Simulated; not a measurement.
# In4S8Zn2, r2SCAN: a self-consistent calculation at fixed positions

Program: an electronic-structure code (development build), plane waves with its own PAW datasets. The cell is strained, with displaced atoms. It was generated, and needn't be a real material.

## Input

Lengths are in Å, energies in eV and positions fractional. Keys for the starting density, mixing and convergence are left out.

```yaml
crystal:
  lattice:
    - [3.943019, 0.071998, 0.06316]
    - [-1.909157, 3.205977, 0.025206]
    - [0.40488, 0.420333, 25.12675]
  atoms:
    - { symbol: In, position: [0.981901, 0.014726, 0.251194] }
    - { symbol: In, position: [0.973576, 0.988743, 0.745321] }
    - { symbol: S, position: [0.311076, 0.705692, 0.19997] }
    - { symbol: S, position: [0.674307, 0.327789, 0.80148] }
    - { symbol: Zn, position: [0.296563, 0.643353, 0.596476] }
    - { symbol: Zn, position: [0.673715, 0.353833, 0.407182] }
    - { symbol: S, position: [0.348569, 0.669036, 0.935362] }
    - { symbol: S, position: [0.670567, 0.353582, 0.063048] }
    - { symbol: In, position: [0.307283, 0.649957, 0.09303] }
    - { symbol: In, position: [0.69688, 0.3582, 0.909646] }
    - { symbol: S, position: [0.316601, 0.652461, 0.690686] }
    - { symbol: S, position: [0.667917, 0.306085, 0.306601] }
    - { symbol: S, position: [0.340821, 0.67046, 0.436865] }
    - { symbol: S, position: [0.656723, 0.36742, 0.559612] }
kpoints:
  mp_grid: { grid: [5, 6, 1], shift: [0.0, 0.0, 0.0] }
magnetization:
  spin_polarized: false
scf:
  occupations: { method: fermi_dirac }
  lower_state_search: "off"
hamiltonian:
  pseudopotentials: { kind: paw }
  xc: r2scan
basis:
  ecutwfc: 500
```

## Result

- Free energy: -36352.7431 eV per cell, -2596.6245 eV per atom (its zero depends on the PAW datasets)
- Energy extrapolated to zero smearing: -36352.6763 eV per cell
- Valence electrons: 124
- k-points at the start of the run: 16
- Spin: not polarised

Electrons near each atom are the smooth valence density's integral over a sphere (radii in Å: In 1.40, S 1.32, Zn 1.40). The spheres may overlap, only waves up to 11 Å⁻¹ are summed, and the values aren't ionic charges.

| Atom | Electrons |
|---|---|
| In 1 | 11.49 |
| In 2 | 11.43 |
| S 3 | 5.40 |
| S 4 | 5.37 |
| Zn 5 | 11.27 |
| Zn 6 | 11.31 |
| S 7 | 5.64 |
| S 8 | 5.58 |
| In 9 | 11.68 |
| In 10 | 11.74 |
| S 11 | 5.39 |
| S 12 | 5.37 |
| S 13 | 5.30 |
| S 14 | 5.24 |

Long-wave Fourier components of the smooth valence density, as the integral over the cell of the density times exp(-iG·r), in electrons:

| h k l | d, Å | Re | Im |
|---|---|---|---|
| 0 0 1 | 25.106 | 0.68 | -0.08 |
| 0 0 2 | 12.553 | -7.65 | -0.70 |
| 0 0 3 | 8.369 | 2.59 | 0.25 |
| 0 0 4 | 6.277 | -4.27 | 2.11 |
| 0 0 5 | 5.021 | -1.73 | -0.94 |
| 0 0 6 | 4.184 | -58.1 | 0.56 |
| 0 0 7 | 3.587 | -0.89 | 0.69 |
| 1 0 0 | 3.422 | -8.49 | 1.66 |
| 1 0 1 | 3.411 | 1.02 | 1.59 |
| 1 0 -1 | 3.371 | 0.51 | 0.01 |
| 1 0 2 | 3.340 | -50.2 | -3.59 |
| 1 -1 0 | 3.312 | -14.2 | 0.94 |
| 1 -1 1 | 3.288 | -1.49 | 1.20 |
| 1 -1 -1 | 3.280 | -0.07 | -0.40 |

This state isn't known to be the ground state.
